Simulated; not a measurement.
# SnH6K2O6, r2SCAN: a self-consistent calculation at fixed positions

Program: an electronic-structure code (development build), plane waves with its own PAW datasets. The cell is a slab in vacuum. It was generated, and needn't be a real material.

## Input

Lengths are in Å, energies in eV and positions fractional. Keys for the starting density, mixing and convergence are left out.

```yaml
crystal:
  lattice:
    - [5.774285, 0.0, 0.0]
    - [1.96256, 5.486145, 0.0]
    - [0.0, 0.0, 20.86309088]
  atoms:
    - { symbol: Sn, position: [0.136069, 0.108378, 0.49803344] }
    - { symbol: H, position: [0.315101, 0.424389, 0.44775701] }
    - { symbol: H, position: [0.0166, 0.427206, 0.59258194] }
    - { symbol: H, position: [0.547229, 0.957608, 0.56067491] }
    - { symbol: H, position: [0.945768, 0.79597, 0.55065574] }
    - { symbol: H, position: [0.2451, 0.78792, 0.40741806] }
    - { symbol: H, position: [0.705855, 0.260572, 0.43737261] }
    - { symbol: K, position: [0.489073, 0.464355, 0.57232665] }
    - { symbol: K, position: [0.75977, 0.771084, 0.42605727] }
    - { symbol: O, position: [0.370174, 0.24659, 0.44958386] }
    - { symbol: O, position: [0.970048, 0.451067, 0.54391748] }
    - { symbol: O, position: [0.377787, 0.987623, 0.57414045] }
    - { symbol: O, position: [0.891777, 0.96747, 0.5536078] }
    - { symbol: O, position: [0.293228, 0.765401, 0.45253661] }
    - { symbol: O, position: [0.876458, 0.238372, 0.42193261] }
kpoints:
  mp_grid: { grid: [4, 4, 1], shift: [0.0, 0.5, 0.0] }
magnetization:
  spin_polarized: false
scf:
  occupations: { method: methfessel_paxton, width: 0.0108 }
  lower_state_search: "off"
hamiltonian:
  pseudopotentials: { kind: paw }
  xc: r2scan
efield:
  axis: 3
  dipole_correction: true
basis:
  ecutwfc: 500
```

## Result

- Free energy: -12635.1247 eV per cell, -842.3416 eV per atom (its zero depends on the PAW datasets)
- Energy extrapolated to zero smearing: -12635.1247 eV per cell
- Valence electrons: 74
- k-points at the start of the run: 8
- Spin: not polarised

Electrons near each atom are the smooth valence density's integral over a sphere (radii in Å: Sn 1.40, H 0.66, K 1.40, O 0.95). The spheres may overlap, only waves up to 11 Å⁻¹ are summed, and the values aren't ionic charges.

| Atom | Electrons |
|---|---|
| Sn 1 | 12.44 |
| H 2 | 1.03 |
| H 3 | 0.88 |
| H 4 | 1.04 |
| H 5 | 1.13 |
| H 6 | 1.04 |
| H 7 | 0.97 |
| K 8 | 7.81 |
| K 9 | 7.81 |
| O 10 | 5.87 |
| O 11 | 5.78 |
| O 12 | 5.85 |
| O 13 | 5.85 |
| O 14 | 5.85 |
| O 15 | 5.80 |

Long-wave Fourier components of the smooth valence density, as its integral over the cell times exp(-iG·r), in electrons:

| h k l | d, Å | Re | Im |
|---|---|---|---|
| 0 0 1 | 20.863 | -68.4 | -0.41 |
| 0 0 2 | 10.431 | 53.2 | 0.64 |
| 0 0 3 | 6.954 | -32.2 | -0.61 |
| 0 1 0 | 5.486 | 9.58 | -7.36 |
| 1 0 0 | 5.437 | 5.46 | -7.01 |
| 0 1 1 | 5.306 | -8.73 | 6.42 |
| 0 1 -1 | 5.306 | -9.87 | 8.00 |
| 1 0 1 | 5.261 | -3.63 | 5.40 |
| 1 0 -1 | 5.261 | -7.90 | 9.41 |
| 0 0 4 | 5.216 | 10.5 | 0.35 |
| 0 1 2 | 4.856 | 7.53 | -5.43 |
| 0 1 -2 | 4.856 | 9.47 | -8.16 |
| 1 0 2 | 4.821 | 3.43 | -5.50 |
| 1 0 -2 | 4.821 | 9.69 | -11.4 |

This state isn't known to be the ground state.
